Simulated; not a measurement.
# Rh2Si2, a composed functional: a self-consistent calculation at fixed positions

Program: an electronic-structure code (development build), plane waves with its own PAW datasets. The cell is a known structure type with other elements put in, at an estimated volume. It was generated, and needn't be a real material.

## Input

Lengths are in Å, energies in eV and positions fractional. Keys for the starting density, mixing and convergence are left out.

```yaml
crystal:
  lattice:
    - [3.57443, 0.0, 0.0]
    - [-1.787215, 3.095549, 0.0]
    - [0.0, 0.0, 4.944309]
  atoms:
    - { symbol: Rh, position: [0.0, 0.0, 0.0], spin: -1.0 }
    - { symbol: Rh, position: [0.0, 0.0, 0.5], spin: 1.0 }
    - { symbol: Si, position: [0.33333, 0.66667, 0.25] }
    - { symbol: Si, position: [0.66666, 0.33333, 0.75] }
kpoints:
  mp_grid: { grid: [6, 6, 4], shift: [0, 0, 0] }
magnetization:
  spin_polarized: true
scf:
  occupations: { method: fermi_dirac, width: 0.0121 }
hamiltonian:
  pseudopotentials: { kind: paw }
  xc:
    exchange: pbe
    correlation: pbe
    exx: [{ coeff: 0.329, omega: 1.054 }, { coeff: 0.062 }]
basis:
  ecutwfc: 420
```

## Result

- Free energy: -14085.8055 eV per cell, -3521.4514 eV per atom (its zero depends on the PAW datasets)
- Energy extrapolated to zero smearing: -14085.8053 eV per cell
- Valence electrons: 42
- k-points at the start of the run: 24
- Spin: collinear
- Total spin moment of the cell: about -0.1 μB

Electrons near each atom are the smooth valence density's integral over a sphere (radii in Å: Rh 1.40, Si 1.40). The spheres may overlap, only waves up to 11 Å⁻¹ are summed, and the values aren't ionic charges. The spin moments are the program's own, from other spheres that don't overlap.

| Atom | Electrons | Spin moment, μB |
|---|---|---|
| Rh 1 | 17.00 | -0.02 |
| Rh 2 | 17.00 | -0.01 |
| Si 3 | 3.87 | -0.01 |
| Si 4 | 3.87 | -0.01 |

Long-wave Fourier components of the smooth valence density, as its integral over the cell times exp(-iG·r), in electrons:

| h k l | d, Å | Re | Im |
|---|---|---|---|
| 0 1 0 | 3.095 | 20.9 | 0.00 |
| 1 0 0 | 3.095 | 20.9 | 0.00 |
| 1 -1 0 | 3.095 | 20.9 | 0.00 |
| 0 1 1 | 2.624 | 1.07 | 0.00 |
| 0 1 -1 | 2.624 | -1.07 | 0.00 |
| 1 0 1 | 2.624 | -1.07 | 0.00 |
| 1 0 -1 | 2.624 | 1.07 | 0.00 |
| 1 -1 1 | 2.624 | 1.07 | 0.00 |
| 1 -1 -1 | 2.624 | -1.07 | 0.00 |
| 0 0 2 | 2.472 | 16.7 | 0.00 |
| 0 1 2 | 1.932 | 12.5 | 0.00 |
| 0 1 -2 | 1.932 | 12.5 | 0.00 |
| 1 0 2 | 1.932 | 12.5 | 0.00 |
| 1 0 -2 | 1.932 | 12.5 | 0.00 |

This state isn't known to be the ground state.
